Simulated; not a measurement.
# RuRh3Hg, PBE0: a self-consistent calculation at fixed positions

Program: an electronic-structure code (development build), plane waves with its own PAW datasets. The cell is a known structure type with other elements put in, at an estimated volume. It was generated, and needn't be a real material.

## Input

Lengths are in Å, energies in eV and positions fractional. Keys for the starting density, mixing and convergence are left out.

```yaml
crystal:
  lattice:
    - [4.344329, 0.0, 0.0]
    - [0.0, 4.344329, 0.0]
    - [0.0, 0.0, 4.344329]
  atoms:
    - { symbol: Ru, position: [0.5, 0.5, 0.5] }
    - { symbol: Rh, position: [0.0, 0.5, 0.5] }
    - { symbol: Rh, position: [0.5, 0.0, 0.5] }
    - { symbol: Rh, position: [0.5, 0.5, 0.0] }
    - { symbol: Hg, position: [0.0, 0.0, 0.0] }
kpoints:
  mp_grid: { grid: [3, 3, 3], shift: [0, 0, 0] }
magnetization:
  spin_polarized: false
scf:
  occupations: { method: fermi_dirac, width: 0.0231 }
hamiltonian:
  pseudopotentials: { kind: paw }
  xc: pbe0
basis:
  ecutwfc: 420
```

## Result

The hybrid ran on the mesh above. Its free energy and density were then corrected to a 4×4×4 mesh, by adding the change that a PBE run showed between the two meshes.

- Free energy: -38898.2294 eV per cell, -7779.6459 eV per atom (its zero depends on the PAW datasets)
- Valence electrons: 87
- k-points at the start of the run: 4
- Spin: not polarised

Electrons near each atom are the smooth valence density's integral over a sphere (radii in Å: Ru 1.40, Rh 1.40, Hg 1.40). The spheres may overlap, only waves up to 11 Å⁻¹ are summed, and the values aren't ionic charges.

| Atom | Electrons |
|---|---|
| Ru 1 | 17.07 |
| Rh 2 | 16.80 |
| Rh 3 | 16.80 |
| Rh 4 | 16.80 |
| Hg 5 | 18.53 |

Long-wave Fourier components of the smooth valence density, as its integral over the cell times exp(-iG·r), in electrons:

| h k l | d, Å | Re | Im |
|---|---|---|---|
| 0 0 1 | 4.344 | -10.0 | 0.00 |
| 0 1 0 | 4.344 | -10.0 | 0.00 |
| 1 0 0 | 4.344 | -10.0 | 0.00 |
| 0 1 1 | 3.072 | 11.6 | 0.00 |
| 0 1 -1 | 3.072 | 11.6 | 0.00 |
| 1 0 1 | 3.072 | 11.6 | 0.00 |
| 1 0 -1 | 3.072 | 11.6 | 0.00 |
| 1 1 0 | 3.072 | 11.6 | 0.00 |
| 1 -1 0 | 3.072 | 11.6 | 0.00 |
| 1 1 1 | 2.508 | 29.6 | 0.00 |
| 1 1 -1 | 2.508 | 29.6 | 0.00 |
| 1 -1 1 | 2.508 | 29.6 | 0.00 |
| 1 -1 -1 | 2.508 | 29.6 | 0.00 |
| 0 0 2 | 2.172 | 38.0 | 0.00 |

This state isn't known to be the ground state.
